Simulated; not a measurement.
# NaBa7F16, LDA: a self-consistent calculation at fixed positions

Program: an electronic-structure code (development build), plane waves with its own PAW datasets. The cell is a crystal's, with a point defect. It was generated, and needn't be a real material.

## Input

Lengths are in Å, energies in eV and positions fractional. Keys for the starting density, mixing and convergence are left out.

```yaml
crystal:
  lattice:
    - [0.0, 6.17909371, 6.17909371]
    - [6.17909371, 0.0, 6.17909371]
    - [6.17909371, 6.17909371, 0.0]
  atoms:
    - { symbol: Na, position: [0.0, 0.0, 0.0] }
    - { symbol: Ba, position: [0.0, 0.0, 0.5] }
    - { symbol: Ba, position: [0.0, 0.5, 0.0] }
    - { symbol: Ba, position: [0.0, 0.5, 0.5] }
    - { symbol: Ba, position: [0.5, 0.0, 0.0] }
    - { symbol: Ba, position: [0.5, 0.0, 0.5] }
    - { symbol: Ba, position: [0.5, 0.5, 0.0] }
    - { symbol: Ba, position: [0.5, 0.5, 0.5] }
    - { symbol: F, position: [0.123513985, 0.123513985, 0.123513985], spin: 0.125 }
    - { symbol: F, position: [0.123513985, 0.123513985, 0.629458046], spin: 0.125 }
    - { symbol: F, position: [0.123513985, 0.629458046, 0.123513985], spin: 0.125 }
    - { symbol: F, position: [0.125, 0.625, 0.625] }
    - { symbol: F, position: [0.629458046, 0.123513985, 0.123513985], spin: 0.125 }
    - { symbol: F, position: [0.625, 0.125, 0.625] }
    - { symbol: F, position: [0.625, 0.625, 0.125] }
    - { symbol: F, position: [0.625, 0.625, 0.625] }
    - { symbol: F, position: [0.375, 0.375, 0.375] }
    - { symbol: F, position: [0.375, 0.375, 0.875] }
    - { symbol: F, position: [0.375, 0.875, 0.375] }
    - { symbol: F, position: [0.370541954, 0.876486015, 0.876486015], spin: 0.125 }
    - { symbol: F, position: [0.875, 0.375, 0.375] }
    - { symbol: F, position: [0.876486015, 0.370541954, 0.876486015], spin: 0.125 }
    - { symbol: F, position: [0.876486015, 0.876486015, 0.370541954], spin: 0.125 }
    - { symbol: F, position: [0.876486015, 0.876486015, 0.876486015], spin: 0.125 }
kpoints:
  mp_grid: { grid: [3, 3, 3], shift: [0.0, 0.0, 0.0] }
magnetization:
  spin_polarized: true
scf:
  occupations: { method: fermi_dirac, width: 0.0998 }
hamiltonian:
  pseudopotentials: { kind: paw }
  xc: lda
basis:
  ecutwfc: 420
```

## Result

- Free energy: -54665.8465 eV per cell, -2277.7436 eV per atom (its zero depends on the PAW datasets)
- Energy extrapolated to zero smearing: -54665.6471 eV per cell
- Valence electrons: 191
- k-points at the start of the run: 4
- Spin: collinear, with every site's spin moment under 0.01 μB

Electrons near each atom are the smooth valence density's integral over a sphere (radii in Å: Na 1.40, Ba 1.40, F 0.96). The spheres may overlap, only waves up to 11 Å⁻¹ are summed, and the values aren't ionic charges.

| Atom | Electrons |
|---|---|
| Na 1 | 8.14 |
| Ba 2 | 7.35 |
| Ba 3 | 7.35 |
| Ba 4 | 7.35 |
| Ba 5 | 7.35 |
| Ba 6 | 7.35 |
| Ba 7 | 7.35 |
| Ba 8 | 7.35 |
| F 9 | 6.62 |
| F 10 | 6.62 |
| F 11 | 6.62 |
| F 12 | 6.67 |
| F 13 | 6.62 |
| F 14 | 6.67 |
| F 15 | 6.67 |
| F 16 | 6.67 |
| F 17 | 6.67 |
| F 18 | 6.67 |
| F 19 | 6.67 |
| F 20 | 6.62 |
| F 21 | 6.67 |
| F 22 | 6.62 |
| F 23 | 6.62 |
| F 24 | 6.62 |

Long-wave Fourier components of the smooth valence density, as its integral over the cell times exp(-iG·r), in electrons:

| h k l | d, Å | Re | Im |
|---|---|---|---|
| 0 0 1 | 7.135 | 0.95 | 0.00 |
| 0 1 0 | 7.135 | 0.95 | 0.00 |
| 1 0 0 | 7.135 | 0.95 | 0.00 |
| 1 1 1 | 7.135 | 0.95 | 0.00 |
| 0 1 1 | 6.179 | 1.77 | 0.00 |
| 1 0 1 | 6.179 | 1.77 | 0.00 |
| 1 1 0 | 6.179 | 1.77 | 0.00 |
| 0 1 -1 | 4.369 | 1.78 | 0.00 |
| 1 0 -1 | 4.369 | 1.78 | 0.00 |
| 1 1 2 | 4.369 | 1.78 | 0.00 |
| 1 -1 0 | 4.369 | 1.78 | 0.00 |
| 1 2 1 | 4.369 | 1.78 | 0.00 |
| 2 1 1 | 4.369 | 1.78 | 0.00 |
| 0 1 2 | 3.726 | 2.56 | 0.00 |

This state isn't known to be the ground state.
